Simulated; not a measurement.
# Mo6Si2, PBE with spin-orbit coupling: a self-consistent calculation at fixed positions

Program: an electronic-structure code (development build), plane waves with its own PAW datasets. The cell is strained, with displaced atoms. It was generated, and needn't be a real material.

## Input

Lengths are in Å, energies in eV and positions fractional. Keys for the starting density, mixing and convergence are left out.

```yaml
crystal:
  lattice:
    - [4.956054, -0.004714, 0.000435]
    - [-0.004714, 4.969894, 0.000752]
    - [0.000435, 0.000752, 4.948516]
  atoms:
    - { symbol: Mo, position: [0.245443, 0.038897, 0.459612], spin: 2, spin_axis: [9.0e-05, 0.00015, 1.0] }
    - { symbol: Mo, position: [0.465546, 0.71893, 0.992353], spin: 2, spin_axis: [9.0e-05, 0.00015, 1.0] }
    - { symbol: Mo, position: [0.77596, 0.011739, 0.498128], spin: 2, spin_axis: [9.0e-05, 0.00015, 1.0] }
    - { symbol: Mo, position: [0.514683, 0.229954, 0.042719], spin: 2, spin_axis: [9.0e-05, 0.00015, 1.0] }
    - { symbol: Mo, position: [0.055387, 0.493086, 0.73909], spin: 2, spin_axis: [9.0e-05, 0.00015, 1.0] }
    - { symbol: Mo, position: [0.009944, 0.504071, 0.246295], spin: 2, spin_axis: [9.0e-05, 0.00015, 1.0] }
    - { symbol: Si, position: [0.958782, 0.008201, 0.022372] }
    - { symbol: Si, position: [0.493866, 0.488541, 0.531944] }
kpoints:
  mp_grid: { grid: [4, 4, 4], shift: [0.5, 0.0, 0.5] }
magnetization:
  noncollinear: true
  spin_orbit: true
scf:
  occupations: { method: fermi_dirac, width: 0.0292 }
hamiltonian:
  pseudopotentials: { kind: paw_fr }
  xc: pbe
basis:
  ecutwfc: 420
```

## Result

- Free energy: -31015.0141 eV per cell, -3876.8768 eV per atom (its zero depends on the PAW datasets)
- Energy extrapolated to zero smearing: -31015.0091 eV per cell
- Valence electrons: 92
- k-points at the start of the run: 64
- Spin: spinor wavefunctions, with every site's spin moment under 0.01 μB

Electrons near each atom are the smooth valence density's integral over a sphere (radii in Å: Mo 1.40, Si 1.40). The spheres may overlap, only waves up to 11 Å⁻¹ are summed, and the values aren't ionic charges.

| Atom | Electrons |
|---|---|
| Mo 1 | 13.06 |
| Mo 2 | 12.91 |
| Mo 3 | 12.97 |
| Mo 4 | 13.00 |
| Mo 5 | 13.01 |
| Mo 6 | 12.95 |
| Si 7 | 3.77 |
| Si 8 | 3.78 |

Long-wave Fourier components of the smooth valence density, as its integral over the cell times exp(-iG·r), in electrons:

| h k l | d, Å | Re | Im |
|---|---|---|---|
| 0 1 0 | 4.970 | -1.11 | -4.17 |
| 1 0 0 | 4.956 | 1.66 | -5.45 |
| 0 0 1 | 4.949 | -0.53 | -5.21 |
| 1 -1 0 | 3.513 | -13.0 | 4.78 |
| 0 1 1 | 3.507 | -17.2 | -0.20 |
| 0 1 -1 | 3.506 | -11.8 | 6.31 |
| 1 1 0 | 3.506 | -10.8 | 4.77 |
| 1 0 1 | 3.502 | -15.6 | 0.17 |
| 1 0 -1 | 3.502 | -17.1 | -1.39 |
| 1 -1 -1 | 2.865 | 2.41 | -0.46 |
| 1 -1 1 | 2.864 | -10.5 | 0.63 |
| 1 1 1 | 2.861 | 1.82 | 1.11 |
| 1 1 -1 | 2.860 | 3.80 | -0.86 |
| 0 2 0 | 2.485 | 13.3 | -7.54 |

This state isn't known to be the ground state.
